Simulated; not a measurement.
# Zn2P2Ca, PBE: a self-consistent calculation at fixed positions

Program: an electronic-structure code (development build), plane waves with its own PAW datasets. The cell is strained, with displaced atoms. It was generated, and needn't be a real material.

## Input

Lengths are in Å, energies in eV and positions fractional. Keys for the starting density, mixing and convergence are left out.

```yaml
crystal:
  lattice:
    - [2.026283, 3.552993, -0.015506]
    - [-1.984792, 3.529038, 0.004773]
    - [-0.03433, -0.010491, 6.841794]
  atoms:
    - { symbol: Zn, position: [0.323097, 0.348952, 0.63596] }
    - { symbol: Zn, position: [0.703484, 0.635635, 0.361084] }
    - { symbol: P, position: [0.339684, 0.306201, 0.265703] }
    - { symbol: P, position: [0.67091, 0.681915, 0.741967] }
    - { symbol: Ca, position: [0.00682, 0.997083, 0.005979] }
kpoints:
  mp_grid: { grid: [5, 5, 3], shift: [0.5, 0.5, 0.5] }
magnetization:
  spin_polarized: false
scf:
  occupations: { method: fermi_dirac }
  lower_state_search: "off"
hamiltonian:
  pseudopotentials: { kind: paw }
  xc: pbe
basis:
  ecutwfc: 420
```

## Result

- Free energy: -9969.8054 eV per cell, -1993.9611 eV per atom (its zero depends on the PAW datasets)
- Energy extrapolated to zero smearing: -9969.8053 eV per cell
- Valence electrons: 44
- k-points at the start of the run: 38
- Spin: not polarised

Electrons near each atom are the smooth valence density's integral over a sphere (radii in Å: Zn 1.40, P 1.39, Ca 1.40). The spheres may overlap, only waves up to 11 Å⁻¹ are summed, and the values aren't ionic charges.

| Atom | Electrons |
|---|---|
| Zn 1 | 11.34 |
| Zn 2 | 11.36 |
| P 3 | 4.68 |
| P 4 | 4.62 |
| Ca 5 | 8.47 |

Long-wave Fourier components of the smooth valence density, as its integral over the cell times exp(-iG·r), in electrons:

| h k l | d, Å | Re | Im |
|---|---|---|---|
| 0 0 1 | 6.841 | -6.32 | -0.42 |
| 1 1 0 | 3.541 | -5.83 | 0.15 |
| 1 0 0 | 3.508 | -2.83 | 0.36 |
| 0 1 0 | 3.472 | -6.81 | -0.50 |
| 0 0 2 | 3.421 | -1.28 | -0.30 |
| 1 1 -1 | 3.148 | 19.7 | -0.77 |
| 1 1 1 | 3.141 | 3.41 | -0.28 |
| 1 0 -1 | 3.134 | 1.36 | 0.69 |
| 1 0 1 | 3.108 | 18.6 | -1.47 |
| 0 1 1 | 3.106 | 19.3 | 0.83 |
| 0 1 -1 | 3.087 | 6.10 | 0.42 |
| 1 1 -2 | 2.464 | -5.45 | 0.94 |
| 1 0 -2 | 2.462 | 20.0 | -1.32 |
| 1 1 2 | 2.457 | 19.5 | -0.74 |

This state isn't known to be the ground state.
